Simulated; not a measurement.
# TbRb3, PBE: a self-consistent calculation at fixed positions

Program: an electronic-structure code (development build), plane waves with its own PAW datasets. The cell is a known structure type with other elements put in, then strained and with its atoms displaced. It was generated, and needn't be a real material.

## Input

Lengths are in Å, energies in eV and positions fractional. Keys for the starting density, mixing and convergence are left out.

```yaml
crystal:
  lattice:
    - [5.579008, -0.030278, 0.086881]
    - [-0.030278, 5.44233, -0.020705]
    - [0.086881, -0.020705, 5.545814]
  atoms:
    - { symbol: Tb, position: [0.992423, 0.954398, 0.959254] }
    - { symbol: Rb, position: [0.953871, 0.484812, 0.4733] }
    - { symbol: Rb, position: [0.474085, 0.010054, 0.532812] }
    - { symbol: Rb, position: [0.465364, 0.536581, 0.007931] }
kpoints:
  mp_grid: { grid: [3, 4, 3], shift: [0.5, 0.5, 0.5] }
magnetization:
  spin_polarized: false
scf:
  occupations: { method: fermi_dirac }
  lower_state_search: "off"
hamiltonian:
  pseudopotentials: { kind: paw }
  xc: pbe
basis:
  ecutwfc: 420
```

## Result

- Free energy: -19737.6990 eV per cell, -4934.4248 eV per atom (its zero depends on the PAW datasets)
- Energy extrapolated to zero smearing: -19737.1895 eV per cell
- Valence electrons: 46
- k-points at the start of the run: 18
- Spin: not polarised

Electrons near each atom are the smooth valence density's integral over a sphere (radii in Å: Tb 1.40, Rb 1.40). The spheres may overlap, only waves up to 11 Å⁻¹ are summed, and the values aren't ionic charges.

| Atom | Electrons |
|---|---|
| Tb 1 | 16.86 |
| Rb 2 | 7.50 |
| Rb 3 | 7.51 |
| Rb 4 | 7.51 |

Long-wave Fourier components of the smooth valence density, as its integral over the cell times exp(-iG·r), in electrons:

| h k l | d, Å | Re | Im |
|---|---|---|---|
| 1 0 0 | 5.577 | 9.14 | 0.14 |
| 0 0 1 | 5.544 | 8.88 | 3.94 |
| 0 1 0 | 5.442 | 8.69 | 4.92 |
| 1 0 1 | 3.994 | 8.33 | 0.59 |
| 1 -1 0 | 3.916 | 7.58 | -3.21 |
| 0 1 -1 | 3.898 | 8.39 | 0.24 |
| 1 1 0 | 3.874 | 7.90 | 1.89 |
| 1 0 -1 | 3.872 | 7.81 | -3.00 |
| 0 1 1 | 3.869 | 6.49 | 11.3 |
| 1 -1 1 | 3.240 | 25.1 | 3.62 |
| 1 1 1 | 3.200 | 22.7 | 8.39 |
| 1 -1 -1 | 3.158 | 22.8 | -1.74 |
| 1 1 -1 | 3.151 | 24.8 | 3.36 |
| 2 0 0 | 2.788 | 21.2 | 5.90 |

This state isn't known to be the ground state.
